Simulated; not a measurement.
# O8Tl4Al2Fe2, LDA: a self-consistent calculation at fixed positions

Program: an electronic-structure code (development build), plane waves with its own PAW datasets. The cell is a stack of two films. It was generated, and needn't be a real material.

## Input

Lengths are in Å, energies in eV and positions fractional. Keys for the starting density, mixing and convergence are left out.

```yaml
crystal:
  lattice:
    - [5.619048, -0.04235, -0.0366]
    - [-0.040606, 5.487983, 0.029376]
    - [-0.056378, 0.047197, 8.542751]
  atoms:
    - { symbol: O, position: [0.112745, 0.006559, 0.15671], spin: 0.0 }
    - { symbol: O, position: [0.101785, 0.513965, 0.170384], spin: 0.0 }
    - { symbol: O, position: [0.332771, 0.266701, 0.381366], spin: 0.0 }
    - { symbol: O, position: [0.840778, 0.261756, 0.374068], spin: 0.0 }
    - { symbol: Tl, position: [0.599592, 0.76791, 0.275509], spin: 0.0 }
    - { symbol: Tl, position: [0.618853, 0.260712, 0.057235], spin: 0.0 }
    - { symbol: Al, position: [0.118664, 0.766208, 0.053243], spin: 0.0 }
    - { symbol: Al, position: [0.068157, 0.271547, 0.276625], spin: 0.0 }
    - { symbol: Fe, position: [0.60315, 0.422559, 0.760518], spin: 4.0 }
    - { symbol: Fe, position: [0.593453, 0.919529, 0.545194], spin: 4.0 }
    - { symbol: O, position: [0.86571, 0.432944, 0.887788], spin: 0.0 }
    - { symbol: O, position: [0.370523, 0.424089, 0.876972], spin: 0.0 }
    - { symbol: O, position: [0.580682, 0.173294, 0.648815], spin: 0.0 }
    - { symbol: O, position: [0.604049, 0.667945, 0.646214], spin: 0.0 }
    - { symbol: Tl, position: [0.077579, 0.404269, 0.536947], spin: 0.0 }
    - { symbol: Tl, position: [0.106916, 0.929937, 0.771725], spin: 0.0 }
kpoints:
  mp_grid: { grid: [3, 4, 2], shift: [0.0, 0.0, 0.0] }
magnetization:
  spin_polarized: true
scf:
  occupations: { method: fermi_dirac, width: 0.1296 }
hamiltonian:
  pseudopotentials: { kind: paw }
  xc: lda
basis:
  ecutwfc: 420
```

## Result

- Free energy: -58885.8771 eV per cell, -3680.3673 eV per atom (its zero depends on the PAW datasets)
- Energy extrapolated to zero smearing: -58885.6763 eV per cell
- Valence electrons: 138
- k-points at the start of the run: 14
- Spin: collinear
- Total spin moment of the cell: about 0.3 μB

Electrons near each atom are the smooth valence density's integral over a sphere (radii in Å: O 0.95, Tl 1.40, Al 1.40, Fe 1.40). The spheres may overlap, only waves up to 11 Å⁻¹ are summed, and the values aren't ionic charges. The spin moments are the program's own, from other spheres that don't overlap.

| Atom | Electrons | Spin moment, μB |
|---|---|---|
| O 1 | 5.80 | -0.01 |
| O 2 | 5.85 | 0.01 |
| O 3 | 5.64 | 0.04 |
| O 4 | 5.80 | 0.02 |
| Tl 5 | 11.22 | 0.01 |
| Tl 6 | 11.34 | 0.00 |
| Al 7 | 3.91 | 0.00 |
| Al 8 | 6.25 | 0.00 |
| Fe 9 | 18.42 | -1.42 |
| Fe 10 | 17.18 | 1.71 |
| O 11 | 5.53 | -0.08 |
| O 12 | 5.63 | -0.10 |
| O 13 | 5.79 | 0.04 |
| O 14 | 5.85 | 0.02 |
| Tl 15 | 11.55 | 0.00 |
| Tl 16 | 11.19 | -0.01 |

Long-wave Fourier components of the smooth valence density, as its integral over the cell times exp(-iG·r), in electrons:

| h k l | d, Å | Re | Im |
|---|---|---|---|
| 0 0 1 | 8.542 | -13.2 | 13.7 |
| 1 0 0 | 5.618 | -19.2 | 15.2 |
| 0 1 0 | 5.487 | -10.1 | -17.3 |
| 1 0 -1 | 4.722 | 14.5 | 5.48 |
| 1 0 1 | 4.666 | 1.50 | -15.8 |
| 0 1 1 | 4.639 | -7.04 | -13.8 |
| 0 1 -1 | 4.594 | -12.3 | 2.80 |
| 0 0 2 | 4.271 | -11.1 | -8.93 |
| 1 -1 0 | 3.955 | -1.86 | -0.58 |
| 1 1 0 | 3.897 | -0.61 | -4.66 |
| 1 -1 -1 | 3.612 | -16.3 | -33.0 |
| 1 -1 1 | 3.566 | 23.1 | -22.4 |
| 1 1 -1 | 3.547 | 30.0 | -11.9 |
| 1 1 1 | 3.543 | 27.8 | 23.4 |

This state isn't known to be the ground state.
